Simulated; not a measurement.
# O2RbBi, r2SCAN: a self-consistent calculation at fixed positions

Program: an electronic-structure code (development build), plane waves with its own PAW datasets. The cell is a known structure type with other elements put in, at an estimated volume. It was generated, and needn't be a real material.

## Input

Lengths are in Å, energies in eV and positions fractional. Keys for the starting density, mixing and convergence are left out.

```yaml
crystal:
  lattice:
    - [1.8329, 3.174674, 0.0]
    - [-1.8329, 3.174674, 0.0]
    - [0.0, -2.116446, 6.645008]
  atoms:
    - { symbol: O, position: [0.22, 0.22, 0.66] }
    - { symbol: O, position: [0.78, 0.78, 0.34] }
    - { symbol: Rb, position: [0.0, 0.0, 0.0] }
    - { symbol: Bi, position: [0.5, 0.5, 0.5] }
kpoints:
  mp_grid: { grid: [6, 6, 3], shift: [0.5, 0.5, 0.0] }
magnetization:
  spin_polarized: false
scf:
  occupations: { method: fermi_dirac }
  lower_state_search: "off"
hamiltonian:
  pseudopotentials: { kind: paw }
  xc: r2scan
basis:
  ecutwfc: 500
```

## Result

- Free energy: -16825.9828 eV per cell, -4206.4957 eV per atom (its zero depends on the PAW datasets)
- Energy extrapolated to zero smearing: -16825.9824 eV per cell
- Valence electrons: 36
- k-points at the start of the run: 33
- Spin: not polarised

Electrons near each atom are the smooth valence density's integral over a sphere (radii in Å: O 0.95, Rb 1.40, Bi 1.40). The spheres may overlap, only waves up to 11 Å⁻¹ are summed, and the values aren't ionic charges.

| Atom | Electrons |
|---|---|
| O 1 | 5.63 |
| O 2 | 5.63 |
| Rb 3 | 7.48 |
| Bi 4 | 12.66 |

Long-wave Fourier components of the smooth valence density, as the integral over the cell of the density times exp(-iG·r), in electrons:

| h k l | d, Å | Re | Im |
|---|---|---|---|
| 0 0 1 | 6.645 | -11.6 | 0.00 |
| 0 0 2 | 3.322 | 9.06 | 0.00 |
| 0 1 0 | 3.135 | -2.02 | 0.00 |
| 1 0 0 | 3.135 | -2.02 | 0.00 |
| 1 1 -1 | 3.135 | -2.02 | 0.00 |
| 0 1 -1 | 3.025 | 3.55 | 0.00 |
| 1 0 -1 | 3.025 | 3.55 | 0.00 |
| 1 1 0 | 3.025 | 3.55 | 0.00 |
| 0 1 1 | 2.678 | 16.7 | 0.00 |
| 1 0 1 | 2.678 | 16.7 | 0.00 |
| 1 1 -2 | 2.678 | 16.7 | 0.00 |
| 0 1 -2 | 2.483 | 3.06 | 0.00 |
| 1 0 -2 | 2.483 | 3.06 | 0.00 |
| 1 1 1 | 2.483 | 3.06 | 0.00 |

This state isn't known to be the ground state.
